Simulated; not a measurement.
# F6AgSn, PBE: a self-consistent calculation at fixed positions

Program: an electronic-structure code (development build), plane waves with its own PAW datasets. The cell is strained, with displaced atoms. It was generated, and needn't be a real material.

## Input

Lengths are in Å, energies in eV and positions fractional. Keys for the starting density, mixing and convergence are left out.

```yaml
crystal:
  lattice:
    - [5.279851, 0.040219, -0.105009]
    - [-2.530329, 4.534734, 0.027263]
    - [-0.050622, -2.740879, 5.019986]
  atoms:
    - { symbol: F, position: [0.281427, 0.867708, 0.729555] }
    - { symbol: F, position: [0.731993, 0.124297, 0.282743] }
    - { symbol: F, position: [0.567368, 0.449947, 0.726803] }
    - { symbol: F, position: [0.439106, 0.552666, 0.263545] }
    - { symbol: F, position: [0.877403, 0.152859, 0.743118] }
    - { symbol: F, position: [0.138389, 0.884282, 0.273336] }
    - { symbol: Ag, position: [0.990827, 0.045838, 0.056925] }
    - { symbol: Sn, position: [0.490888, 0.020339, 0.489528] }
kpoints:
  mp_grid: { grid: [4, 5, 4], shift: [0.5, 0.5, 0.0] }
magnetization:
  spin_polarized: false
scf:
  occupations: { method: fermi_dirac, width: 0.0187 }
  lower_state_search: "off"
hamiltonian:
  pseudopotentials: { kind: paw }
  xc: pbe
basis:
  ecutwfc: 420
```

## Result

- Free energy: -18462.0388 eV per cell, -2307.7548 eV per atom (its zero depends on the PAW datasets)
- Energy extrapolated to zero smearing: -18462.0316 eV per cell
- Valence electrons: 75
- k-points at the start of the run: 40
- Spin: not polarised

Electrons near each atom are the smooth valence density's integral over a sphere (radii in Å: F 0.96, Ag 1.40, Sn 1.40). The spheres may overlap, only waves up to 11 Å⁻¹ are summed, and the values aren't ionic charges.

| Atom | Electrons |
|---|---|
| F 1 | 6.69 |
| F 2 | 6.85 |
| F 3 | 6.73 |
| F 4 | 6.67 |
| F 5 | 6.66 |
| F 6 | 6.80 |
| Ag 7 | 17.88 |
| Sn 8 | 13.35 |

Long-wave Fourier components of the smooth valence density, as its integral over the cell times exp(-iG·r), in electrons:

| h k l | d, Å | Re | Im |
|---|---|---|---|
| 0 0 1 | 5.004 | -0.71 | -6.01 |
| 1 0 0 | 4.441 | 0.02 | 0.15 |
| 1 -1 0 | 4.361 | 2.36 | 3.79 |
| 0 1 -1 | 4.288 | -0.01 | 4.12 |
| 0 1 0 | 3.986 | 28.4 | -5.99 |
| 1 0 -1 | 3.919 | 25.3 | 5.53 |
| 1 -1 1 | 3.792 | 26.9 | 1.16 |
| 1 -1 -1 | 2.942 | 15.2 | 10.7 |
| 1 0 1 | 2.934 | 18.8 | -2.72 |
| 0 1 -2 | 2.821 | 14.0 | 1.41 |
| 1 1 -1 | 2.667 | 6.41 | 0.53 |
| 2 -1 0 | 2.639 | 0.77 | 6.68 |
| 1 -2 1 | 2.592 | 4.00 | 4.87 |
| 0 1 1 | 2.570 | 4.48 | -7.23 |

This state isn't known to be the ground state.
